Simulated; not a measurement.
# PbTiO3, PBE: a self-consistent calculation at fixed positions

Program: an electronic-structure code (development build), plane waves with its own PAW datasets. The cell matches entry 2107526 of the Crystallography Open Database, at 0.972 times its volume per atom.

## Input

Lengths are in Å, energies in eV and positions fractional. Keys for the starting density, mixing and convergence are left out.

```yaml
crystal:
  lattice:
    - [3.906647, 0.0, 0.0]
    - [0.0, 3.906647, 0.0]
    - [0.0, 0.0, 4.002344]
  atoms:
    - { symbol: Pb, position: [0.0, 0.0, 0.0] }
    - { symbol: Ti, position: [0.5, 0.5, 0.525] }
    - { symbol: O, position: [0.5, 0.5, 0.072] }
    - { symbol: O, position: [0.5, 0.0, 0.572] }
    - { symbol: O, position: [0.0, 0.5, 0.572] }
kpoints:
  mp_grid: { grid: [5, 5, 5], shift: [0.5, 0.5, 0.0] }
magnetization:
  spin_polarized: false
scf:
  occupations: { method: fermi_dirac }
  lower_state_search: "off"
hamiltonian:
  pseudopotentials: { kind: paw }
  xc: pbe
basis:
  ecutwfc: 420
```

## Result

- Free energy: -16112.3641 eV per cell, -3222.4728 eV per atom (its zero depends on the PAW datasets)
- Energy extrapolated to zero smearing: -16112.3641 eV per cell
- Valence electrons: 44
- k-points at the start of the run: 18
- Spin: not polarised

Electrons near each atom are the smooth valence density's integral over a sphere (radii in Å: Pb 1.40, Ti 1.40, O 0.95). The spheres may overlap, only waves up to 11 Å⁻¹ are summed, and the values aren't ionic charges.

| Atom | Electrons |
|---|---|
| Pb 1 | 11.82 |
| Ti 2 | 12.07 |
| O 3 | 5.71 |
| O 4 | 5.71 |
| O 5 | 5.71 |

Long-wave Fourier components of the smooth valence density, as its integral over the cell times exp(-iG·r), in electrons:

| h k l | d, Å | Re | Im |
|---|---|---|---|
| 0 0 1 | 4.002 | -3.75 | 3.56 |
| 0 1 0 | 3.907 | -4.35 | 0.00 |
| 1 0 0 | 3.907 | -4.35 | 0.00 |
| 0 1 1 | 2.796 | 9.75 | 0.82 |
| 0 1 -1 | 2.796 | 9.75 | -0.82 |
| 1 0 1 | 2.796 | 9.75 | 0.82 |
| 1 0 -1 | 2.796 | 9.75 | -0.82 |
| 1 1 0 | 2.762 | 9.25 | 0.00 |
| 1 -1 0 | 2.762 | 9.25 | 0.00 |
| 1 1 1 | 2.273 | 9.41 | -3.85 |
| 1 1 -1 | 2.273 | 9.41 | 3.85 |
| 1 -1 1 | 2.273 | 9.41 | -3.85 |
| 1 -1 -1 | 2.273 | 9.41 | 3.85 |
| 0 0 2 | 2.001 | 14.4 | -8.69 |

This state isn't known to be the ground state.
